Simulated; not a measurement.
# LiPtGa2, HSE06: a self-consistent calculation at fixed positions

Program: an electronic-structure code (development build), plane waves with its own PAW datasets. The cell is a known structure type with other elements put in, at an estimated volume, with no exact symmetry. It was generated, and needn't be a real material.

## Input

Lengths are in Å, energies in eV and positions fractional. Keys for the starting density, mixing and convergence are left out.

```yaml
crystal:
  lattice:
    - [-0.04330589, 3.10013238, 3.09461598]
    - [2.93866876, 0.08730516, 2.96400592]
    - [3.01778414, 3.04863671, 0.00818979]
  atoms:
    - { symbol: Li, position: [0.006515, 0.01085, 0.970071] }
    - { symbol: Pt, position: [0.471871, 0.516844, 0.49535] }
    - { symbol: Ga, position: [0.239338, 0.25461, 0.249761] }
    - { symbol: Ga, position: [0.767594, 0.761858, 0.751113] }
kpoints:
  mp_grid: { grid: [3, 4, 3], shift: [0, 0, 0] }
magnetization:
  spin_polarized: false
scf:
  occupations: { method: fermi_dirac }
hamiltonian:
  pseudopotentials: { kind: paw }
  xc: hse06
basis:
  ecutwfc: 420
```

## Result

The hybrid ran on the mesh above. Its free energy and density were then corrected to a 5×5×5 mesh, by adding the change that a PBE run showed between the two meshes.

- Free energy: -20299.5163 eV per cell, -5074.8791 eV per atom (its zero depends on the PAW datasets)
- Valence electrons: 47
- k-points at the start of the run: 19
- Spin: not polarised

Electrons near each atom are the smooth valence density's integral over a sphere (radii in Å: Li 1.40, Pt 1.40, Ga 1.40). The spheres may overlap, only waves up to 11 Å⁻¹ are summed, and the values aren't ionic charges.

| Atom | Electrons |
|---|---|
| Li 1 | 3.16 |
| Pt 2 | 17.34 |
| Ga 3 | 12.26 |
| Ga 4 | 12.25 |

Long-wave Fourier components of the smooth valence density, as its integral over the cell times exp(-iG·r), in electrons:

| h k l | d, Å | Re | Im |
|---|---|---|---|
| 1 0 0 | 3.571 | -8.56 | -2.36 |
| 1 1 1 | 3.503 | -12.5 | -0.91 |
| 0 0 1 | 3.492 | -10.3 | 0.03 |
| 0 1 0 | 3.371 | -9.53 | 1.12 |
| 1 0 1 | 3.028 | -5.55 | 2.99 |
| 1 1 0 | 3.021 | -5.26 | 1.90 |
| 0 1 1 | 2.998 | -5.41 | 0.39 |
| 2 1 1 | 2.190 | 23.0 | 0.64 |
| 1 0 -1 | 2.173 | 23.3 | 0.43 |
| 1 1 2 | 2.145 | 23.0 | 0.16 |
| 1 -1 0 | 2.116 | 22.6 | 2.40 |
| 0 1 -1 | 2.091 | 22.5 | -1.99 |
| 1 2 1 | 2.086 | 22.3 | -1.84 |
| 2 1 0 | 1.863 | -6.54 | -1.32 |

This state isn't known to be the ground state.
